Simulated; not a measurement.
# Ni3Se4, PBE +U with spin-orbit coupling: a self-consistent calculation at fixed positions

Program: an electronic-structure code (development build), plane waves with its own PAW datasets. The cell matches entry 9009244 of the Crystallography Open Database, at 0.961 times its volume per atom.

## Input

Lengths are in Å, energies in eV and positions fractional. Keys for the starting density, mixing and convergence are left out.

```yaml
crystal:
  lattice:
    - [5.99407538, 1.79230254, 0.0]
    - [5.99407538, -1.79230254, 0.0]
    - [8.87218864, 0.0, -5.25326686]
  atoms:
    - { symbol: Ni, position: [0.0, 0.0, 0.0], spin: 2, spin_axis: [0.95809, 0.28648, 0.0] }
    - { symbol: Ni, position: [0.0, 0.0, 0.75], spin: 2, spin_axis: [0.95809, 0.28648, 0.0] }
    - { symbol: Ni, position: [0.0, 0.0, 0.25], spin: 2, spin_axis: [0.95809, 0.28648, 0.0] }
    - { symbol: Se, position: [0.33333, 0.33333, 0.542] }
    - { symbol: Se, position: [0.66667, 0.66667, 0.458] }
    - { symbol: Se, position: [0.33333, 0.33333, 0.042] }
    - { symbol: Se, position: [0.66667, 0.66667, 0.958] }
kpoints:
  mp_grid: { grid: [6, 6, 4], shift: [0.0, 0.0, 0.0] }
magnetization:
  noncollinear: true
  spin_orbit: true
scf:
  occupations: { method: fermi_dirac, width: 0.0258 }
hamiltonian:
  pseudopotentials: { kind: paw_fr }
  xc: pbe
  hubbard:
    projectors: all-electron-ortho-atomic
    sites: [{ species: Ni, l: d, u_eff: 4.85 }]
basis:
  ecutwfc: 420
```

## Result

- Free energy: -39392.3975 eV per cell, -5627.4854 eV per atom (its zero depends on the PAW datasets)
- Energy extrapolated to zero smearing: -39392.3943 eV per cell
- Valence electrons: 118
- k-points at the start of the run: 76
- Spin: spinor wavefunctions
- Total spin moment of the cell: about (-0.3, 0.0, 0.4) μB

Electrons near each atom are the smooth valence density's integral over a sphere (radii in Å: Ni 1.38, Se 1.40). The spheres may overlap, only waves up to 11 Å⁻¹ are summed, and the values aren't ionic charges. The spin moments are the program's own, under a smooth weight round each atom that overlaps its neighbours', so an atom can show some of a neighbour's spin and they needn't add up to the total.

| Atom | Electrons | Spin moment (x, y, z), μB |
|---|---|---|
| Ni 1 | 18.00 | 0.51, -0.01, -0.70 |
| Ni 2 | 17.93 | -0.48, 0.01, 0.65 |
| Ni 3 | 17.93 | -0.48, 0.01, 0.65 |
| Se 4 | 15.10 | 0.04, 0.00, -0.06 |
| Se 5 | 15.10 | 0.04, 0.00, -0.06 |
| Se 6 | 15.21 | 0.01, 0.00, -0.02 |
| Se 7 | 15.21 | 0.01, 0.00, -0.02 |

Eigenvalues of the Hubbard occupation matrices (spin and orbital together):

- Ni 1 3d: 0.42 0.62 0.94 0.96 0.97 0.97 0.98 0.98 0.98 0.98
- Ni 2 3d: 0.50 0.52 0.93 0.93 0.98 0.98 0.98 0.98 0.98 0.98
- Ni 3 3d: 0.50 0.52 0.93 0.93 0.98 0.98 0.98 0.98 0.98 0.98

Long-wave Fourier components of the smooth valence density, as its integral over the cell times exp(-iG·r), in electrons:

| h k l | d, Å | Re | Im |
|---|---|---|---|
| 1 1 1 | 5.257 | 16.2 | 0.00 |
| 0 0 1 | 5.253 | 16.2 | 0.00 |
| 1 1 2 | 5.155 | -15.9 | 0.00 |
| 0 1 1 | 3.386 | 14.3 | 0.00 |
| 1 0 1 | 3.386 | 14.3 | 0.00 |
| 0 1 0 | 3.091 | 19.3 | 0.00 |
| 1 0 0 | 3.091 | 19.3 | 0.00 |
| 1 1 0 | 3.054 | 19.3 | 0.00 |
| 2 2 3 | 2.996 | 13.5 | 0.00 |
| 1 1 3 | 2.994 | 13.6 | 0.00 |
| 1 2 2 | 2.652 | 21.7 | 0.00 |
| 2 1 2 | 2.652 | 21.7 | 0.00 |
| 0 1 2 | 2.651 | -47.3 | 0.00 |
| 1 0 2 | 2.651 | -47.3 | 0.00 |

This state isn't known to be the ground state.
